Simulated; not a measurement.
# Ta4O4, r2SCAN: a self-consistent calculation at fixed positions

Program: an electronic-structure code (development build), plane waves with its own PAW datasets. The cell is strained, with displaced atoms. It was generated, and needn't be a real material.

## Input

Lengths are in Å, energies in eV and positions fractional. Keys for the starting density, mixing and convergence are left out.

```yaml
crystal:
  lattice:
    - [-4.465037, -0.0179, 0.014047]
    - [-0.014047, 0.014519, 4.423155]
    - [-2.221641, 4.42293, 2.23312]
  atoms:
    - { symbol: Ta, position: [0.999069, 0.00054, 0.988802] }
    - { symbol: Ta, position: [0.476967, 0.486755, 0.996029] }
    - { symbol: Ta, position: [0.241655, 0.733495, 0.502437] }
    - { symbol: Ta, position: [0.757771, 0.26359, 0.500072] }
    - { symbol: O, position: [0.234634, 0.229517, 0.52233] }
    - { symbol: O, position: [0.744942, 0.735491, 0.499204] }
    - { symbol: O, position: [0.031203, 0.481363, 0.000206] }
    - { symbol: O, position: [0.488762, 0.998354, 0.995711] }
kpoints:
  mp_grid: { grid: [5, 5, 4], shift: [0.0, 0.5, 0.5] }
magnetization:
  spin_polarized: false
scf:
  occupations: { method: fermi_dirac }
  lower_state_search: "off"
hamiltonian:
  pseudopotentials: { kind: paw }
  xc: r2scan
basis:
  ecutwfc: 500
```

## Result

- Free energy: -42048.6941 eV per cell, -5256.0868 eV per atom (its zero depends on the PAW datasets)
- Energy extrapolated to zero smearing: -42048.6125 eV per cell
- Valence electrons: 76
- k-points at the start of the run: 50
- Spin: not polarised

Electrons near each atom are the smooth valence density's integral over a sphere (radii in Å: Ta 1.40, O 0.95). The spheres may overlap, only waves up to 11 Å⁻¹ are summed, and the values aren't ionic charges.

| Atom | Electrons |
|---|---|
| Ta 1 | 11.54 |
| Ta 2 | 11.58 |
| Ta 3 | 11.47 |
| Ta 4 | 11.52 |
| O 5 | 5.87 |
| O 6 | 5.85 |
| O 7 | 5.89 |
| O 8 | 5.85 |

Long-wave Fourier components of the smooth valence density, as its integral over the cell times exp(-iG·r), in electrons:

| h k l | d, Å | Re | Im |
|---|---|---|---|
| 0 0 1 | 4.424 | 0.02 | 1.84 |
| 1 0 0 | 3.999 | 1.23 | -2.47 |
| 1 0 1 | 3.973 | -0.34 | -2.22 |
| 0 1 1 | 3.967 | 2.13 | -0.72 |
| 0 1 0 | 3.946 | -1.42 | -1.26 |
| 1 1 1 | 3.152 | -0.12 | 3.09 |
| 1 -1 0 | 3.132 | 0.20 | 1.29 |
| 1 -1 -1 | 2.569 | 6.04 | 0.79 |
| 1 1 0 | 2.568 | 5.73 | -0.03 |
| 1 1 2 | 2.566 | 5.54 | 1.70 |
| 1 -1 1 | 2.544 | 5.82 | 2.53 |
| 1 0 -1 | 2.470 | -1.43 | -2.00 |
| 0 1 2 | 2.462 | -1.76 | -0.15 |
| 1 0 2 | 2.452 | -0.48 | -1.44 |

This state isn't known to be the ground state.
